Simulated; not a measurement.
# Lu2Br2O4H4, PBE: a self-consistent calculation at fixed positions

Program: an electronic-structure code (development build), plane waves with its own PAW datasets. The cell is a known structure type with other elements put in, then strained and with its atoms displaced. It was generated, and needn't be a real material.

## Input

Lengths are in Å, energies in eV and positions fractional. Keys for the starting density, mixing and convergence are left out.

```yaml
crystal:
  lattice:
    - [6.253242, 0.021029, -0.01497]
    - [0.011947, 3.562698, -0.001023]
    - [-1.720584, -0.007579, 6.438099]
  atoms:
    - { symbol: Lu, position: [0.274468, 0.247253, 0.104576] }
    - { symbol: Lu, position: [0.723188, 0.755452, 0.891308] }
    - { symbol: Br, position: [0.226378, 0.764288, 0.423832] }
    - { symbol: Br, position: [0.774946, 0.238124, 0.57635] }
    - { symbol: O, position: [0.106715, 0.750588, 0.91382] }
    - { symbol: O, position: [0.894282, 0.263051, 0.085603] }
    - { symbol: H, position: [0.132008, 0.747435, 0.764257] }
    - { symbol: H, position: [0.868714, 0.239524, 0.231594] }
    - { symbol: O, position: [0.53756, 0.749949, 0.158046] }
    - { symbol: O, position: [0.462336, 0.253204, 0.844822] }
    - { symbol: H, position: [0.638131, 0.747382, 0.298978] }
    - { symbol: H, position: [0.356828, 0.255276, 0.701665] }
kpoints:
  mp_grid: { grid: [3, 5, 3], shift: [0.0, 0.5, 0.0] }
magnetization:
  spin_polarized: false
scf:
  occupations: { method: fermi_dirac }
  lower_state_search: "off"
hamiltonian:
  pseudopotentials: { kind: paw }
  xc: pbe
basis:
  ecutwfc: 420
```

## Result

- Free energy: -37377.4255 eV per cell, -3114.7855 eV per atom (its zero depends on the PAW datasets)
- Energy extrapolated to zero smearing: -37377.4255 eV per cell
- Valence electrons: 92
- k-points at the start of the run: 23
- Spin: not polarised

Electrons near each atom are the smooth valence density's integral over a sphere (radii in Å: Lu 1.40, Br 1.40, O 0.95, H 0.66). The spheres may overlap, only waves up to 11 Å⁻¹ are summed, and the values aren't ionic charges.

| Atom | Electrons |
|---|---|
| Lu 1 | 22.92 |
| Lu 2 | 22.90 |
| Br 3 | 6.19 |
| Br 4 | 6.19 |
| O 5 | 5.84 |
| O 6 | 5.85 |
| H 7 | 0.86 |
| H 8 | 0.90 |
| O 9 | 5.86 |
| O 10 | 5.85 |
| H 11 | 1.01 |
| H 12 | 0.96 |

Long-wave Fourier components of the smooth valence density, as its integral over the cell times exp(-iG·r), in electrons:

| h k l | d, Å | Re | Im |
|---|---|---|---|
| 0 0 1 | 6.434 | 40.7 | 0.42 |
| 1 0 0 | 6.037 | -7.46 | -0.11 |
| 1 0 -1 | 5.118 | 18.2 | -0.23 |
| 1 0 1 | 3.922 | -25.1 | -0.51 |
| 0 1 0 | 3.563 | 1.10 | 0.00 |
| 0 0 2 | 3.217 | 10.8 | 0.25 |
| 1 0 -2 | 3.207 | 28.2 | -0.52 |
| 0 1 -1 | 3.118 | 15.8 | -0.63 |
| 0 1 1 | 3.116 | -16.0 | -0.11 |
| 1 1 0 | 3.077 | -25.2 | -0.25 |
| 1 -1 0 | 3.060 | 24.7 | 0.36 |
| 2 0 -1 | 3.056 | -21.5 | 0.06 |
| 2 0 0 | 3.019 | -28.3 | -0.45 |
| 1 1 -1 | 2.932 | -18.3 | 0.08 |

This state isn't known to be the ground state.
